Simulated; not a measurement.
# SrSn3, a composed functional: a self-consistent calculation at fixed positions

Program: an electronic-structure code (development build), plane waves with its own PAW datasets. The cell is a known structure type with other elements put in, then strained and with its atoms displaced. It was generated, and needn't be a real material.

## Input

Lengths are in Å, energies in eV and positions fractional. Keys for the starting density, mixing and convergence are left out.

```yaml
crystal:
  lattice:
    - [4.73944, -0.060837, -0.097734]
    - [-0.060837, 4.857377, 0.100603]
    - [-0.097734, 0.100603, 4.860512]
  atoms:
    - { symbol: Sr, position: [0.955127, 0.094863, 0.062103] }
    - { symbol: Sn, position: [0.950558, 0.490065, 0.507113] }
    - { symbol: Sn, position: [0.461333, 0.033398, 0.49799] }
    - { symbol: Sn, position: [0.489795, 0.533667, 0.973119] }
kpoints:
  mp_grid: { grid: [2, 2, 2], shift: [0, 0, 0] }
magnetization:
  spin_polarized: false
scf:
  occupations: { method: fermi_dirac, width: 0.0179 }
hamiltonian:
  pseudopotentials: { kind: paw }
  xc:
    exchange: pbe
    correlation: pbe
    exx: { coeff: 0.14, omega: 0.333 }
basis:
  ecutwfc: 420
```

## Result

The hybrid ran on the mesh above. Its free energy and density were then corrected to a 4×4×4 mesh, by adding the change that a PBE run showed between the two meshes.

- Free energy: -21625.9745 eV per cell, -5406.4936 eV per atom (its zero depends on the PAW datasets)
- Valence electrons: 52
- k-points at the start of the run: 8
- Spin: not polarised

Electrons near each atom are the smooth valence density's integral over a sphere (radii in Å: Sr 1.40, Sn 1.40). The spheres may overlap, only waves up to 11 Å⁻¹ are summed, and the values aren't ionic charges.

| Atom | Electrons |
|---|---|
| Sr 1 | 8.18 |
| Sn 2 | 12.21 |
| Sn 3 | 12.18 |
| Sn 4 | 12.18 |

Long-wave Fourier components of the smooth valence density, as the integral over the cell of the density times exp(-iG·r), in electrons:

| h k l | d, Å | Re | Im |
|---|---|---|---|
| 0 0 1 | 4.854 | -4.65 | -0.50 |
| 0 1 0 | 4.853 | -5.19 | -4.66 |
| 1 0 0 | 4.736 | -4.43 | 1.96 |
| 0 1 1 | 3.504 | -6.07 | -2.19 |
| 1 0 -1 | 3.459 | -4.57 | 3.21 |
| 1 -1 0 | 3.431 | -4.86 | 0.37 |
| 0 1 -1 | 3.365 | -3.03 | 5.18 |
| 1 1 0 | 3.349 | -3.46 | -6.47 |
| 1 0 1 | 3.324 | -3.52 | -2.69 |
| 1 -1 -1 | 2.881 | 23.7 | 10.6 |
| 1 1 -1 | 2.757 | 25.6 | 1.18 |
| 1 1 1 | 2.756 | 25.2 | 0.28 |
| 1 -1 1 | 2.729 | 24.2 | 9.92 |
| 0 0 2 | 2.427 | 21.7 | -0.56 |

This state isn't known to be the ground state.
